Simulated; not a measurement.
# Tl4Pd4Dy4, PBE: a self-consistent calculation at fixed positions

Program: an electronic-structure code (development build), plane waves with its own PAW datasets. The cell is a known structure type with other elements put in, at an estimated volume. It was generated, and needn't be a real material.

## Input

Lengths are in Å, energies in eV and positions fractional. Keys for the starting density, mixing and convergence are left out.

```yaml
crystal:
  lattice:
    - [2.29457336, 3.97431953, 0.0]
    - [-2.29457336, 3.97431953, 7.58129987]
    - [4.58914672, 0.0, 7.58129987]
  atoms:
    - { symbol: Tl, position: [0.26, 0.4067, 0.0733], spin: 0.0 }
    - { symbol: Tl, position: [0.76, 0.9067, 0.5733], spin: 0.0 }
    - { symbol: Tl, position: [0.00995, 0.32335, 0.65665], spin: 0.0 }
    - { symbol: Tl, position: [0.50995, 0.82335, 0.15665], spin: 0.0 }
    - { symbol: Pd, position: [0.477, 0.1897, 0.8563], spin: 1.0 }
    - { symbol: Pd, position: [0.977, 0.6897, 0.3563], spin: 1.0 }
    - { symbol: Pd, position: [0.22695, 0.10635, 0.43965], spin: 1.0 }
    - { symbol: Pd, position: [0.72695, 0.60635, 0.93965], spin: 1.0 }
    - { symbol: Dy, position: [0.0, 0.0, 0.0], spin: 5.0 }
    - { symbol: Dy, position: [0.5, 0.5, 0.5], spin: 5.0 }
    - { symbol: Dy, position: [0.25, 0.75, 0.75], spin: 5.0 }
    - { symbol: Dy, position: [0.75, 0.25, 0.25], spin: 5.0 }
kpoints:
  mp_grid: { grid: [4, 3, 3], shift: [0.0, 0.0, 0.0] }
magnetization:
  spin_polarized: true
scf:
  occupations: { method: fermi_dirac, width: 0.1148 }
hamiltonian:
  pseudopotentials: { kind: paw }
  xc: pbe
basis:
  ecutwfc: 420
```

## Result

- Free energy: -116081.6874 eV per cell, -9673.4740 eV per atom (its zero depends on the PAW datasets)
- Energy extrapolated to zero smearing: -116081.2161 eV per cell
- Valence electrons: 204
- k-points at the start of the run: 19
- Spin: collinear

Electrons near each atom are the smooth valence density's integral over a sphere (radii in Å: Tl 1.40, Pd 1.40, Dy 1.40). The spheres may overlap, only waves up to 11 Å⁻¹ are summed, and the values aren't ionic charges. The spin moments are the program's own, from other spheres that don't overlap.

| Atom | Electrons | Spin moment, μB |
|---|---|---|
| Tl 1 | 11.73 | 0.00 |
| Tl 2 | 11.73 | 0.00 |
| Tl 3 | 11.73 | 0.00 |
| Tl 4 | 11.73 | 0.00 |
| Pd 5 | 17.57 | 0.02 |
| Pd 6 | 17.57 | 0.02 |
| Pd 7 | 17.57 | 0.01 |
| Pd 8 | 17.57 | 0.01 |
| Dy 9 | 18.25 | 4.64 |
| Dy 10 | 18.25 | 4.64 |
| Dy 11 | 18.25 | 4.64 |
| Dy 12 | 18.25 | 4.64 |

Long-wave Fourier components of the smooth valence density, as its integral over the cell times exp(-iG·r), in electrons:

| h k l | d, Å | Re | Im |
|---|---|---|---|
| 1 1 0 | 3.974 | 13.7 | 0.00 |
| 0 1 -1 | 3.974 | 13.6 | 0.01 |
| 1 0 1 | 3.974 | 13.6 | -0.02 |
| 0 2 2 | 3.791 | 137 | -21.2 |
| 1 0 -1 | 3.520 | -16.3 | 15.7 |
| 1 2 1 | 3.520 | 16.3 | 15.7 |
| 0 0 2 | 3.520 | 16.3 | 15.7 |
| 0 2 0 | 3.520 | -16.3 | -15.7 |
| 1 1 2 | 3.520 | -16.3 | -15.7 |
| 1 -1 0 | 3.520 | 16.3 | -15.7 |
| 1 3 2 | 2.743 | 17.6 | 8.64 |
| 1 -1 -2 | 2.743 | 17.6 | -8.64 |
| 0 1 3 | 2.743 | 17.5 | 8.63 |
| 0 3 1 | 2.743 | 17.5 | 8.65 |

This state isn't known to be the ground state. An open f shell has many self-consistent states, and a run often ends in a higher one.
